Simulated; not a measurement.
# Lu10Zn4Sb2, r2SCAN: a self-consistent calculation at fixed positions

Program: an electronic-structure code (development build), plane waves with its own PAW datasets. The cell is a known structure type with other elements put in, at an estimated volume. It was generated, and needn't be a real material.

## Input

Lengths are in Å, energies in eV and positions fractional. Keys for the starting density, mixing and convergence are left out.

```yaml
crystal:
  lattice:
    - [0.0, 7.821393, 0.0]
    - [7.821393, 0.0, 0.0]
    - [3.910696, 3.910696, -6.731261]
  atoms:
    - { symbol: Lu, position: [0.31538, 0.81538, 0.70294] }
    - { symbol: Lu, position: [0.81538, 0.98168, 0.70294] }
    - { symbol: Lu, position: [0.98168, 0.48168, 0.70294] }
    - { symbol: Lu, position: [0.48168, 0.31538, 0.70294] }
    - { symbol: Lu, position: [0.18462, 0.01832, 0.29706] }
    - { symbol: Lu, position: [0.68462, 0.18462, 0.29706] }
    - { symbol: Lu, position: [0.51832, 0.68462, 0.29706] }
    - { symbol: Lu, position: [0.01832, 0.51832, 0.29706] }
    - { symbol: Lu, position: [0.0, 0.0, 0.0] }
    - { symbol: Lu, position: [0.5, 0.5, 0.0] }
    - { symbol: Zn, position: [0.62383, 0.12383, 0.0] }
    - { symbol: Zn, position: [0.12383, 0.37617, 0.0] }
    - { symbol: Zn, position: [0.37617, 0.87617, 0.0] }
    - { symbol: Zn, position: [0.87617, 0.62383, 0.0] }
    - { symbol: Sb, position: [0.25, 0.25, 0.5] }
    - { symbol: Sb, position: [0.75, 0.75, 0.5] }
kpoints:
  mp_grid: { grid: [3, 3, 3], shift: [0.0, 0.0, 0.0] }
magnetization:
  spin_polarized: false
scf:
  occupations: { method: fermi_dirac }
  lower_state_search: "off"
hamiltonian:
  pseudopotentials: { kind: paw }
  xc: r2scan
basis:
  ecutwfc: 500
```

## Result

- Free energy: -173745.6836 eV per cell, -10859.1052 eV per atom (its zero depends on the PAW datasets)
- Energy extrapolated to zero smearing: -173745.4948 eV per cell
- Valence electrons: 328
- k-points at the start of the run: 6
- Spin: not polarised

Electrons near each atom are the smooth valence density's integral over a sphere (radii in Å: Lu 1.40, Zn 1.40, Sb 1.40). The spheres may overlap, only waves up to 11 Å⁻¹ are summed, and the values aren't ionic charges.

| Atom | Electrons |
|---|---|
| Lu 1 | 22.75 |
| Lu 2 | 22.75 |
| Lu 3 | 22.75 |
| Lu 4 | 22.75 |
| Lu 5 | 22.75 |
| Lu 6 | 22.75 |
| Lu 7 | 22.75 |
| Lu 8 | 22.75 |
| Lu 9 | 22.75 |
| Lu 10 | 22.75 |
| Zn 11 | 11.36 |
| Zn 12 | 11.36 |
| Zn 13 | 11.36 |
| Zn 14 | 11.36 |
| Sb 15 | 13.24 |
| Sb 16 | 13.24 |

Long-wave Fourier components of the smooth valence density, as its integral over the cell times exp(-iG·r), in electrons:

| h k l | d, Å | Re | Im |
|---|---|---|---|
| 0 0 1 | 6.731 | 10.4 | 0.00 |
| 1 1 1 | 5.531 | 3.37 | 0.00 |
| 1 -1 0 | 5.531 | 3.37 | 0.00 |
| 1 1 0 | 4.273 | 9.41 | 0.00 |
| 1 1 2 | 4.273 | 9.41 | 0.00 |
| 1 -1 1 | 4.273 | 9.41 | 0.00 |
| 1 -1 -1 | 4.273 | 9.41 | 0.00 |
| 0 2 1 | 3.911 | -17.4 | 0.00 |
| 2 0 1 | 3.911 | -17.4 | 0.00 |
| 1 2 1 | 3.385 | -39.7 | 0.00 |
| 1 2 2 | 3.385 | -39.7 | 0.00 |
| 1 -2 0 | 3.385 | 39.7 | 0.00 |
| 1 -2 -1 | 3.385 | 39.7 | 0.00 |
| 2 1 1 | 3.385 | 39.7 | 0.00 |

This state isn't known to be the ground state.
